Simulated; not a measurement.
# Cr3O8K, LDA +U: a self-consistent calculation at fixed positions

Program: an electronic-structure code (development build), plane waves with its own PAW datasets. The cell matches entry 1527895 of the Crystallography Open Database, at 1.047 times its volume per atom.

## Input

Lengths are in Å, energies in eV and positions fractional. Keys for the starting density, mixing and convergence are left out.

```yaml
crystal:
  lattice:
    - [4.35126639, 2.77729605, 0.0]
    - [4.35126639, -2.77729605, 0.0]
    - [0.67705096, 0.0, -7.73874505]
  atoms:
    - { symbol: Cr, position: [0.62, 0.62, 0.71], spin: 3.0 }
    - { symbol: Cr, position: [0.38, 0.38, 0.29], spin: 3.0 }
    - { symbol: O, position: [0.22, 0.22, 0.46], spin: 0.0 }
    - { symbol: O, position: [0.78, 0.78, 0.54], spin: 0.0 }
    - { symbol: Cr, position: [0.0, 0.0, 0.5], spin: -3.0 }
    - { symbol: K, position: [0.0, 0.0, 0.0], spin: 0.0 }
    - { symbol: O, position: [0.27, 0.77, 0.68], spin: 0.0 }
    - { symbol: O, position: [0.23, 0.73, 0.32], spin: 0.0 }
    - { symbol: O, position: [0.73, 0.23, 0.32], spin: 0.0 }
    - { symbol: O, position: [0.77, 0.27, 0.68], spin: 0.0 }
    - { symbol: O, position: [0.69, 0.69, 0.9], spin: 0.0 }
    - { symbol: O, position: [0.31, 0.31, 0.1], spin: 0.0 }
kpoints:
  mp_grid: { grid: [4, 4, 3], shift: [0.0, 0.0, 0.5] }
magnetization:
  spin_polarized: true
scf:
  occupations: { method: gaussian, width: 0.0425 }
  lower_state_search: "off"
hamiltonian:
  pseudopotentials: { kind: paw }
  xc: lda
  hubbard:
    projectors: all-electron-ortho-atomic
    sites: [{ species: Cr, l: d, u_eff: 6.81 }]
basis:
  ecutwfc: 420
```

## Result

- Free energy: -15887.4402 eV per cell, -1323.9534 eV per atom (its zero depends on the PAW datasets)
- Energy extrapolated to zero smearing: -15887.4402 eV per cell
- Valence electrons: 99
- k-points at the start of the run: 17
- Spin: collinear
- Total spin moment of the cell: about -3.0 μB

Electrons near each atom are the smooth valence density's integral over a sphere (radii in Å: Cr 1.40, O 0.95, K 1.40). The spheres may overlap, only waves up to 11 Å⁻¹ are summed, and the values aren't ionic charges. The spin moments are the program's own, from other spheres that don't overlap.

| Atom | Electrons | Spin moment, μB |
|---|---|---|
| Cr 1 | 16.06 | -0.69 |
| Cr 2 | 16.06 | -0.69 |
| O 3 | 5.57 | 0.35 |
| O 4 | 5.57 | 0.35 |
| Cr 5 | 14.04 | -2.40 |
| K 6 | 7.80 | 0.00 |
| O 7 | 5.70 | 0.14 |
| O 8 | 5.70 | 0.14 |
| O 9 | 5.70 | 0.14 |
| O 10 | 5.70 | 0.14 |
| O 11 | 5.59 | 0.19 |
| O 12 | 5.59 | 0.19 |

Long-wave Fourier components of the smooth valence density, as its integral over the cell times exp(-iG·r), in electrons:

| h k l | d, Å | Re | Im |
|---|---|---|---|
| 0 0 1 | 7.739 | -22.9 | 0.00 |
| 0 1 0 | 4.677 | -0.35 | 0.00 |
| 1 0 0 | 4.677 | -0.35 | 0.00 |
| 1 1 0 | 4.335 | 21.7 | 0.00 |
| 0 1 1 | 4.089 | -27.8 | 0.00 |
| 1 0 1 | 4.089 | -27.8 | 0.00 |
| 1 1 1 | 3.931 | 18.1 | 0.00 |
| 0 1 -1 | 3.922 | 16.5 | 0.00 |
| 1 0 -1 | 3.922 | 16.5 | 0.00 |
| 0 0 2 | 3.869 | -2.76 | 0.00 |
| 1 1 -1 | 3.649 | -36.8 | 0.00 |
| 0 1 2 | 3.053 | 29.0 | 0.00 |
| 1 0 2 | 3.053 | 29.0 | 0.00 |
| 1 1 2 | 3.020 | -11.8 | 0.00 |

This state isn't known to be the ground state.
